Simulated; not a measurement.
# Au2Rb2Se2, PBE with spin-orbit coupling: a self-consistent calculation at fixed positions

Program: an electronic-structure code (development build), plane waves with its own PAW datasets. The cell is strained, with displaced atoms. It was generated, and needn't be a real material.

## Input

Lengths are in Å, energies in eV and positions fractional. Keys for the starting density, mixing and convergence are left out.

```yaml
crystal:
  lattice:
    - [3.521864, 4.043878, 0.000637]
    - [3.453802, -3.988478, 0.053582]
    - [-0.053915, 0.042854, -6.816628]
  atoms:
    - { symbol: Au, position: [0.004825, 0.99363, 0.993938] }
    - { symbol: Au, position: [0.980443, 0.001604, 0.494967] }
    - { symbol: Rb, position: [0.354072, 0.628878, 0.752953] }
    - { symbol: Rb, position: [0.629842, 0.368924, 0.234476] }
    - { symbol: Se, position: [0.815864, 0.208659, 0.757945] }
    - { symbol: Se, position: [0.19742, 0.797093, 0.236181] }
kpoints:
  mp_grid: { grid: [4, 4, 3], shift: [0.5, 0.5, 0.0] }
magnetization:
  noncollinear: true
  spin_orbit: true
scf:
  occupations: { method: fermi_dirac }
hamiltonian:
  pseudopotentials: { kind: paw_fr }
  xc: pbe
basis:
  ecutwfc: 420
```

## Result

- Free energy: -43851.7565 eV per cell, -7308.6261 eV per atom (its zero depends on the PAW datasets)
- Energy extrapolated to zero smearing: -43851.7565 eV per cell
- Valence electrons: 88
- k-points at the start of the run: 24
- Spin: spinor wavefunctions, with every site's spin moment under 0.01 μB

Electrons near each atom are the smooth valence density's integral over a sphere (radii in Å: Au 1.40, Rb 1.40, Se 1.40). The spheres may overlap, only waves up to 11 Å⁻¹ are summed, and the values aren't ionic charges.

| Atom | Electrons |
|---|---|
| Au 1 | 18.09 |
| Au 2 | 17.97 |
| Rb 3 | 7.46 |
| Rb 4 | 7.46 |
| Se 5 | 15.37 |
| Se 6 | 15.30 |

Long-wave Fourier components of the smooth valence density, as the integral over the cell of the density times exp(-iG·r), in electrons:

| h k l | d, Å | Re | Im |
|---|---|---|---|
| 0 0 1 | 6.816 | 2.88 | 0.18 |
| 1 0 0 | 5.310 | 33.7 | 0.62 |
| 0 1 0 | 5.223 | 30.7 | 0.28 |
| 1 0 -1 | 4.196 | 15.5 | -3.94 |
| 0 1 -1 | 4.187 | -16.4 | 1.27 |
| 1 0 1 | 4.182 | -15.0 | -0.85 |
| 0 1 1 | 4.106 | 16.4 | 0.42 |
| 1 -1 0 | 4.016 | 6.83 | 1.32 |
| 1 1 0 | 3.487 | 59.4 | 0.77 |
| 1 -1 1 | 3.480 | -25.2 | -3.32 |
| 1 -1 -1 | 3.440 | 22.5 | -3.26 |
| 0 0 2 | 3.408 | -7.18 | 0.19 |
| 1 1 -1 | 3.124 | 0.41 | -1.26 |
| 1 1 1 | 3.085 | 3.75 | -1.27 |

This state isn't known to be the ground state.
